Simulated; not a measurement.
# In2V2O8Cl, a composed functional +U: a self-consistent calculation at fixed positions

Program: an electronic-structure code (development build), plane waves with its own PAW datasets. The cell is a crystal's, with a point defect. It was generated, and needn't be a real material.

## Input

Lengths are in Å, energies in eV and positions fractional. Keys for the starting density, mixing and convergence are left out.

```yaml
crystal:
  lattice:
    - [5.085466, 0.00531, 0.028426]
    - [0.00615, 5.887526, -0.039431]
    - [-0.321045, -0.035703, 5.34151]
  atoms:
    - { symbol: In, position: [0.502852, 0.704411, 0.268089] }
    - { symbol: In, position: [0.536199, 0.268508, 0.776665] }
    - { symbol: V, position: [0.026291, 0.133535, 0.253545] }
    - { symbol: V, position: [0.00228, 0.839281, 0.764934] }
    - { symbol: O, position: [0.187509, 0.875053, 0.476292] }
    - { symbol: O, position: [0.772572, 0.890286, 0.011449] }
    - { symbol: O, position: [0.791327, 0.130684, 0.496491] }
    - { symbol: O, position: [0.201695, 0.134753, 0.995647] }
    - { symbol: O, position: [0.266235, 0.421159, 0.402773] }
    - { symbol: O, position: [0.75418, 0.39856, 0.111356] }
    - { symbol: O, position: [0.742931, 0.586789, 0.570797] }
    - { symbol: O, position: [0.232399, 0.576835, 0.904154] }
    - { symbol: Cl, position: [0.000697, 0.676264, 0.279297] }
kpoints:
  mp_grid: { grid: [4, 3, 4], shift: [0.5, 0.0, 0.0] }
magnetization:
  spin_polarized: false
scf:
  occupations: { method: fermi_dirac }
  lower_state_search: "off"
hamiltonian:
  pseudopotentials: { kind: paw }
  xc: { exchange: r2scan, correlation: pbe }
  hubbard:
    projectors: all-electron-ortho-atomic
    sites: [{ species: V, l: d, u_eff: 1.9 }]
basis:
  ecutwfc: 500
```

## Result

- Free energy: -22676.4711 eV per cell, -1744.3439 eV per atom (its zero depends on the PAW datasets)
- Energy extrapolated to zero smearing: -22676.3659 eV per cell
- Valence electrons: 107
- k-points at the start of the run: 24
- Spin: not polarised

Electrons near each atom are the smooth valence density's integral over a sphere (radii in Å: In 1.40, V 1.40, O 0.95, Cl 1.28). The spheres may overlap, only waves up to 11 Å⁻¹ are summed, and the values aren't ionic charges.

| Atom | Electrons |
|---|---|
| In 1 | 11.41 |
| In 2 | 11.15 |
| V 3 | 13.22 |
| V 4 | 12.58 |
| O 5 | 5.82 |
| O 6 | 5.73 |
| O 7 | 5.71 |
| O 8 | 5.78 |
| O 9 | 5.56 |
| O 10 | 5.59 |
| O 11 | 5.61 |
| O 12 | 5.54 |
| Cl 13 | 6.53 |

Eigenvalues of the Hubbard occupation matrices (for one spin):

- V 3 3d: 0.20 0.23 0.23 0.34 0.60
- V 4 3d: 0.15 0.19 0.28 0.31 0.66

Long-wave Fourier components of the smooth valence density, as its integral over the cell times exp(-iG·r), in electrons:

| h k l | d, Å | Re | Im |
|---|---|---|---|
| 0 1 0 | 5.887 | 2.80 | 4.50 |
| 0 0 1 | 5.343 | -0.28 | -7.87 |
| 1 0 0 | 5.078 | 12.1 | 1.22 |
| 0 1 -1 | 3.983 | 0.74 | -5.42 |
| 0 1 1 | 3.930 | 2.89 | -1.36 |
| 1 1 0 | 3.848 | 17.9 | 4.96 |
| 1 -1 0 | 3.843 | 15.5 | -5.11 |
| 1 0 -1 | 3.785 | 1.98 | 3.02 |
| 1 0 1 | 3.585 | -2.45 | -4.19 |
| 1 1 -1 | 3.199 | 20.9 | 1.96 |
| 1 -1 -1 | 3.169 | -20.2 | 3.48 |
| 1 -1 1 | 3.073 | 25.9 | -3.89 |
| 1 1 1 | 3.051 | -30.7 | 3.33 |
| 0 2 0 | 2.944 | -11.5 | -5.33 |

This state isn't known to be the ground state.
